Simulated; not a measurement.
# Nb6Rh2, r2SCAN: a self-consistent calculation at fixed positions

Program: an electronic-structure code (development build), plane waves with its own PAW datasets. The cell is a known structure type with other elements put in, at an estimated volume. It was generated, and needn't be a real material.

## Input

Lengths are in Å, energies in eV and positions fractional. Keys for the starting density, mixing and convergence are left out.

```yaml
crystal:
  lattice:
    - [4.949026, 0.0, 0.0]
    - [0.0, 4.949026, 0.0]
    - [0.0, 0.0, 4.949026]
  atoms:
    - { symbol: Nb, position: [0.25, 0.0, 0.5] }
    - { symbol: Nb, position: [0.5, 0.75, 0.0] }
    - { symbol: Nb, position: [0.75, 0.0, 0.5] }
    - { symbol: Nb, position: [0.5, 0.25, 0.0] }
    - { symbol: Nb, position: [0.0, 0.5, 0.75] }
    - { symbol: Nb, position: [0.0, 0.5, 0.25] }
    - { symbol: Rh, position: [0.0, 0.0, 0.0] }
    - { symbol: Rh, position: [0.5, 0.5, 0.5] }
kpoints:
  mp_grid: { grid: [4, 4, 4], shift: [0.0, 0.0, 0.0] }
magnetization:
  spin_polarized: false
scf:
  occupations: { method: gaussian, width: 0.0933 }
  lower_state_search: "off"
hamiltonian:
  pseudopotentials: { kind: paw }
  xc: r2scan
basis:
  ecutwfc: 500
```

## Result

- Free energy: -40213.6733 eV per cell, -5026.7092 eV per atom (its zero depends on the PAW datasets)
- Energy extrapolated to zero smearing: -40213.6622 eV per cell
- Valence electrons: 112
- k-points at the start of the run: 10
- Spin: not polarised

Electrons near each atom are the smooth valence density's integral over a sphere (radii in Å: Nb 1.40, Rh 1.40). The spheres may overlap, only waves up to 11 Å⁻¹ are summed, and the values aren't ionic charges.

| Atom | Electrons |
|---|---|
| Nb 1 | 11.81 |
| Nb 2 | 11.81 |
| Nb 3 | 11.81 |
| Nb 4 | 11.81 |
| Nb 5 | 11.81 |
| Nb 6 | 11.81 |
| Rh 7 | 16.71 |
| Rh 8 | 16.71 |

Long-wave Fourier components of the smooth valence density, as its integral over the cell times exp(-iG·r), in electrons:

| h k l | d, Å | Re | Im |
|---|---|---|---|
| 0 1 1 | 3.499 | 8.08 | 0.00 |
| 0 1 -1 | 3.499 | 8.08 | 0.00 |
| 1 0 1 | 3.499 | 8.08 | 0.00 |
| 1 0 -1 | 3.499 | 8.08 | 0.00 |
| 1 1 0 | 3.499 | 8.08 | 0.00 |
| 1 -1 0 | 3.499 | 8.08 | 0.00 |
| 0 0 2 | 2.474 | 28.5 | 0.00 |
| 0 2 0 | 2.474 | 28.5 | 0.00 |
| 2 0 0 | 2.474 | 28.5 | 0.00 |
| 0 1 2 | 2.213 | 17.7 | 0.00 |
| 0 1 -2 | 2.213 | 17.7 | 0.00 |
| 0 2 1 | 2.213 | -17.7 | 0.00 |
| 0 2 -1 | 2.213 | -17.7 | 0.00 |
| 1 0 2 | 2.213 | -17.7 | 0.00 |

This state isn't known to be the ground state.
